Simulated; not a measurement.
# Te2AlSc6, PBE with spin-orbit coupling: a self-consistent calculation at fixed positions

Program: an electronic-structure code (development build), plane waves with its own PAW datasets. The cell is a known structure type with other elements put in, then strained and with its atoms displaced. It was generated, and needn't be a real material.

## Input

Lengths are in Å, energies in eV and positions fractional. Keys for the starting density, mixing and convergence are left out.

```yaml
crystal:
  lattice:
    - [7.679675, -0.041908, 0.025349]
    - [-3.876131, 6.691139, -0.005975]
    - [0.012842, 0.003919, 3.912916]
  atoms:
    - { symbol: Te, position: [0.348665, 0.662297, 0.974848] }
    - { symbol: Te, position: [0.654776, 0.331017, 0.949924] }
    - { symbol: Al, position: [0.987104, 0.998819, 0.558728] }
    - { symbol: Sc, position: [0.629417, 0.027689, 0.508819] }
    - { symbol: Sc, position: [0.421869, 0.403719, 0.465991] }
    - { symbol: Sc, position: [0.028084, 0.625764, 0.560126] }
    - { symbol: Sc, position: [0.217673, 0.974003, 0.044821] }
    - { symbol: Sc, position: [0.78898, 0.771695, 0.984065] }
    - { symbol: Sc, position: [0.964652, 0.207027, 0.006367] }
kpoints:
  mp_grid: { grid: [3, 3, 5], shift: [0.0, 0.0, 0.0] }
magnetization:
  noncollinear: true
  spin_orbit: true
scf:
  occupations: { method: fermi_dirac }
hamiltonian:
  pseudopotentials: { kind: paw_fr }
  xc: pbe
basis:
  ecutwfc: 420
```

## Result

- Free energy: -27321.9522 eV per cell, -3035.7725 eV per atom (its zero depends on the PAW datasets)
- Energy extrapolated to zero smearing: -27321.7878 eV per cell
- Valence electrons: 101
- k-points at the start of the run: 23
- Spin: spinor wavefunctions, with every site's spin moment under 0.01 μB

Electrons near each atom are the smooth valence density's integral over a sphere (radii in Å: Te 1.40, Al 1.40, Sc 1.40). The spheres may overlap, only waves up to 11 Å⁻¹ are summed, and the values aren't ionic charges.

| Atom | Electrons |
|---|---|
| Te 1 | 14.23 |
| Te 2 | 14.30 |
| Al 3 | 2.61 |
| Sc 4 | 9.56 |
| Sc 5 | 9.49 |
| Sc 6 | 9.53 |
| Sc 7 | 9.66 |
| Sc 8 | 9.82 |
| Sc 9 | 9.73 |

Long-wave Fourier components of the smooth valence density, as its integral over the cell times exp(-iG·r), in electrons:

| h k l | d, Å | Re | Im |
|---|---|---|---|
| 1 -1 0 | 6.687 | -5.03 | -1.40 |
| 0 1 0 | 6.670 | -3.68 | 1.28 |
| 1 0 0 | 6.624 | -5.68 | 3.19 |
| 0 0 1 | 3.913 | 21.4 | 5.85 |
| 1 -2 0 | 3.866 | 4.45 | 2.04 |
| 2 -1 0 | 3.840 | 4.27 | -1.49 |
| 1 1 0 | 3.830 | 18.0 | 8.80 |
| 1 -1 1 | 3.384 | 3.38 | -4.62 |
| 1 0 1 | 3.379 | -2.34 | 1.43 |
| 0 1 1 | 3.378 | -0.02 | -2.21 |
| 0 1 -1 | 3.372 | 3.65 | 6.03 |
| 1 -1 -1 | 3.370 | 1.70 | 5.45 |
| 1 0 -1 | 3.359 | 6.40 | 0.11 |
| 2 -2 0 | 3.343 | -8.61 | -2.09 |

This state isn't known to be the ground state.
